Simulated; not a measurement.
# In2ZnGeS4, r2SCAN: a self-consistent calculation at fixed positions

Program: an electronic-structure code (development build), plane waves with its own PAW datasets. The cell is a known structure type with other elements put in, at an estimated volume. It was generated, and needn't be a real material.

## Input

Lengths are in Å, energies in eV and positions fractional. Keys for the starting density, mixing and convergence are left out.

```yaml
crystal:
  lattice:
    - [0.0, 5.700412, 0.0]
    - [5.700412, 0.0, 0.0]
    - [2.850206, 2.850206, -5.690552]
  atoms:
    - { symbol: In, position: [0.0, 0.0, 0.0] }
    - { symbol: In, position: [0.75, 0.25, 0.5] }
    - { symbol: Zn, position: [0.25, 0.75, 0.5] }
    - { symbol: Ge, position: [0.5, 0.5, 0.0] }
    - { symbol: S, position: [0.37161, 0.88441, 0.74358] }
    - { symbol: S, position: [0.11559, 0.11519, 0.25642] }
    - { symbol: S, position: [0.88481, 0.37201, 0.74358] }
    - { symbol: S, position: [0.62799, 0.62839, 0.25642] }
kpoints:
  mp_grid: { grid: [4, 4, 3], shift: [0.0, 0.0, 0.0] }
magnetization:
  spin_polarized: false
scf:
  occupations: { method: gaussian, width: 0.1886 }
  lower_state_search: "off"
hamiltonian:
  pseudopotentials: { kind: paw }
  xc: r2scan
basis:
  ecutwfc: 500
```

## Result

- Free energy: -22476.7127 eV per cell, -2809.5891 eV per atom (its zero depends on the PAW datasets)
- Energy extrapolated to zero smearing: -22476.6837 eV per cell
- Valence electrons: 76
- k-points at the start of the run: 26
- Spin: not polarised

Electrons near each atom are the smooth valence density's integral over a sphere (radii in Å: In 1.40, Zn 1.40, Ge 1.40, S 1.32). The spheres may overlap, only waves up to 11 Å⁻¹ are summed, and the values aren't ionic charges.

| Atom | Electrons |
|---|---|
| In 1 | 11.60 |
| In 2 | 11.61 |
| Zn 3 | 11.17 |
| Ge 4 | 12.73 |
| S 5 | 5.45 |
| S 6 | 5.45 |
| S 7 | 5.45 |
| S 8 | 5.45 |

Long-wave Fourier components of the smooth valence density, as its integral over the cell times exp(-iG·r), in electrons:

| h k l | d, Å | Re | Im |
|---|---|---|---|
| 0 0 1 | 5.691 | 0.87 | 0.00 |
| 0 1 0 | 5.097 | -1.07 | -0.03 |
| 0 1 1 | 5.097 | -1.07 | 0.03 |
| 1 0 0 | 5.097 | -1.07 | 0.03 |
| 1 0 1 | 5.097 | -1.07 | -0.03 |
| 1 1 1 | 4.031 | 1.55 | 0.00 |
| 1 -1 0 | 4.031 | 1.54 | 0.00 |
| 1 1 0 | 3.289 | 35.1 | -12.2 |
| 1 1 2 | 3.289 | 35.1 | 12.2 |
| 1 -1 1 | 3.289 | 35.1 | -12.2 |
| 1 -1 -1 | 3.289 | 35.1 | 12.2 |
| 0 1 2 | 3.158 | -2.44 | 0.77 |
| 0 1 -1 | 3.158 | -2.44 | -0.76 |
| 1 0 2 | 3.158 | -2.44 | -0.76 |

This state isn't known to be the ground state.
